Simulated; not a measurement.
# Si4Dy2Ir4, PBE: a self-consistent calculation at fixed positions

Program: an electronic-structure code (development build), plane waves with its own PAW datasets. The cell matches entry 1541047 of the Crystallography Open Database, at 1.019 times its volume per atom.

## Input

Lengths are in Å, energies in eV and positions fractional. Keys for the starting density, mixing and convergence are left out.

```yaml
crystal:
  lattice:
    - [-2.03505521, 2.03505521, 4.98425018]
    - [2.03505521, -2.03505521, 4.98425018]
    - [4.07011042, 4.07011042, -9.96850035]
  atoms:
    - { symbol: Si, position: [0.375, 0.375, 0.0] }
    - { symbol: Si, position: [0.375, 0.375, 0.5] }
    - { symbol: Si, position: [0.625, 0.625, 0.0] }
    - { symbol: Si, position: [0.625, 0.625, 0.5] }
    - { symbol: Dy, position: [0.0, 0.0, 0.0], spin: 5.0 }
    - { symbol: Dy, position: [0.0, 0.0, 0.5], spin: -5.0 }
    - { symbol: Ir, position: [0.75, 0.25, 0.25], spin: 1.0 }
    - { symbol: Ir, position: [0.75, 0.25, 0.75], spin: -1.0 }
    - { symbol: Ir, position: [0.25, 0.75, 0.25], spin: 1.0 }
    - { symbol: Ir, position: [0.25, 0.75, 0.75], spin: -1.0 }
kpoints:
  mp_grid: { grid: [5, 5, 3], shift: [0.0, 0.0, 0.5] }
magnetization:
  spin_polarized: true
scf:
  occupations: { method: fermi_dirac }
hamiltonian:
  pseudopotentials: { kind: paw }
  xc: pbe
basis:
  ecutwfc: 420
```

## Result

- Free energy: -71505.8333 eV per cell, -7150.5833 eV per atom (its zero depends on the PAW datasets)
- Energy extrapolated to zero smearing: -71505.6709 eV per cell
- Valence electrons: 124
- k-points at the start of the run: 38 (the crystal's symmetry wasn't imposed)
- Spin: collinear
- Total spin moment of the cell: about 0.0 μB

Electrons near each atom are the smooth valence density's integral over a sphere (radii in Å: Si 1.40, Dy 1.40, Ir 1.40). The spheres may overlap, only waves up to 11 Å⁻¹ are summed, and the values aren't ionic charges. The spin moments are the program's own, from other spheres that don't overlap.

| Atom | Electrons | Spin moment, μB |
|---|---|---|
| Si 1 | 4.09 | 0.00 |
| Si 2 | 4.09 | 0.00 |
| Si 3 | 4.09 | 0.00 |
| Si 4 | 4.09 | 0.00 |
| Dy 5 | 17.82 | 4.68 |
| Dy 6 | 17.82 | -4.68 |
| Ir 7 | 16.31 | 0.00 |
| Ir 8 | 16.31 | 0.00 |
| Ir 9 | 16.31 | 0.00 |
| Ir 10 | 16.31 | 0.00 |

Long-wave Fourier components of the smooth valence density, as its integral over the cell times exp(-iG·r), in electrons:

| h k l | d, Å | Re | Im |
|---|---|---|---|
| 1 1 -2 | 4.984 | -22.6 | 0.00 |
| 1 0 0 | 3.768 | 23.9 | 0.00 |
| 0 1 0 | 3.768 | 23.9 | 0.00 |
| 0 1 -2 | 3.768 | 23.9 | 0.00 |
| 1 0 -2 | 3.768 | 23.9 | 0.00 |
| 0 0 2 | 2.878 | -10.1 | 0.00 |
| 1 -1 0 | 2.878 | -10.1 | 0.00 |
| 2 1 -2 | 2.574 | 24.1 | 0.00 |
| 1 2 -2 | 2.574 | 24.1 | 0.00 |
| 2 1 -4 | 2.574 | 24.1 | 0.00 |
| 1 2 -4 | 2.574 | 24.1 | 0.00 |
| 1 1 0 | 2.492 | 53.7 | 0.00 |
| 2 0 -2 | 2.492 | 53.7 | 0.00 |
| 0 2 -2 | 2.492 | 53.7 | 0.00 |

This state isn't known to be the ground state. An open f shell has many self-consistent states, and a run often ends in a higher one.
